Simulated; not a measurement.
# Lu4N4, PBE: a self-consistent calculation at fixed positions

Program: an electronic-structure code (development build), plane waves with its own PAW datasets. The cell is strained, with displaced atoms. It was generated, and needn't be a real material.

## Input

Lengths are in Å, energies in eV and positions fractional. Keys for the starting density, mixing and convergence are left out.

```yaml
crystal:
  lattice:
    - [-2.375256, 0.026969, 2.39747]
    - [2.387091, -4.82421, 2.355366]
    - [2.3364, 4.827457, 2.412552]
  atoms:
    - { symbol: Lu, position: [0.046059, 0.948486, 0.97564] }
    - { symbol: Lu, position: [0.98181, 0.5073, 0.495608] }
    - { symbol: Lu, position: [0.353135, 0.003014, 0.511343] }
    - { symbol: Lu, position: [0.4427, 0.50115, 0.985894] }
    - { symbol: "N", position: [0.039056, 0.274587, 0.760697] }
    - { symbol: "N", position: [0.009318, 0.723175, 0.248594] }
    - { symbol: "N", position: [0.412967, 0.254225, 0.273148] }
    - { symbol: "N", position: [0.562356, 0.752168, 0.820105] }
kpoints:
  mp_grid: { grid: [5, 3, 3], shift: [0.0, 0.0, 0.0] }
magnetization:
  spin_polarized: false
scf:
  occupations: { method: tetrahedron }
  lower_state_search: "off"
hamiltonian:
  pseudopotentials: { kind: paw }
  xc: pbe
basis:
  ecutwfc: 420
```

## Result

- Free energy: -60476.2696 eV per cell, -7559.5337 eV per atom (its zero depends on the PAW datasets)
- Valence electrons: 120
- k-points at the start of the run: 23
- Spin: not polarised

Electrons near each atom are the smooth valence density's integral over a sphere (radii in Å: Lu 1.40, N 1.02). The spheres may overlap, only waves up to 11 Å⁻¹ are summed, and the values aren't ionic charges.

| Atom | Electrons |
|---|---|
| Lu 1 | 23.41 |
| Lu 2 | 23.21 |
| Lu 3 | 23.33 |
| Lu 4 | 23.50 |
| N 5 | 4.99 |
| N 6 | 4.95 |
| N 7 | 4.82 |
| N 8 | 5.09 |

Long-wave Fourier components of the smooth valence density, as its integral over the cell times exp(-iG·r), in electrons:

| h k l | d, Å | Re | Im |
|---|---|---|---|
| 0 0 1 | 5.512 | 1.42 | 5.76 |
| 0 1 0 | 5.508 | -2.69 | 7.63 |
| 0 1 -1 | 4.825 | -0.65 | 5.05 |
| 1 0 0 | 3.374 | 8.27 | -26.0 |
| 0 1 1 | 3.356 | -1.59 | 10.4 |
| 0 1 -2 | 2.902 | 2.63 | 8.30 |
| 0 2 -1 | 2.900 | -1.07 | 7.57 |
| 1 0 1 | 2.900 | -7.16 | 1.39 |
| 1 -1 0 | 2.879 | 5.66 | -19.5 |
| 1 1 0 | 2.876 | 0.60 | -7.95 |
| 1 0 -1 | 2.857 | -6.95 | 1.77 |
| 1 -1 1 | 2.786 | 44.7 | 18.0 |
| 0 0 2 | 2.756 | 52.5 | 10.3 |
| 0 2 0 | 2.754 | 49.3 | 7.69 |

This state isn't known to be the ground state.
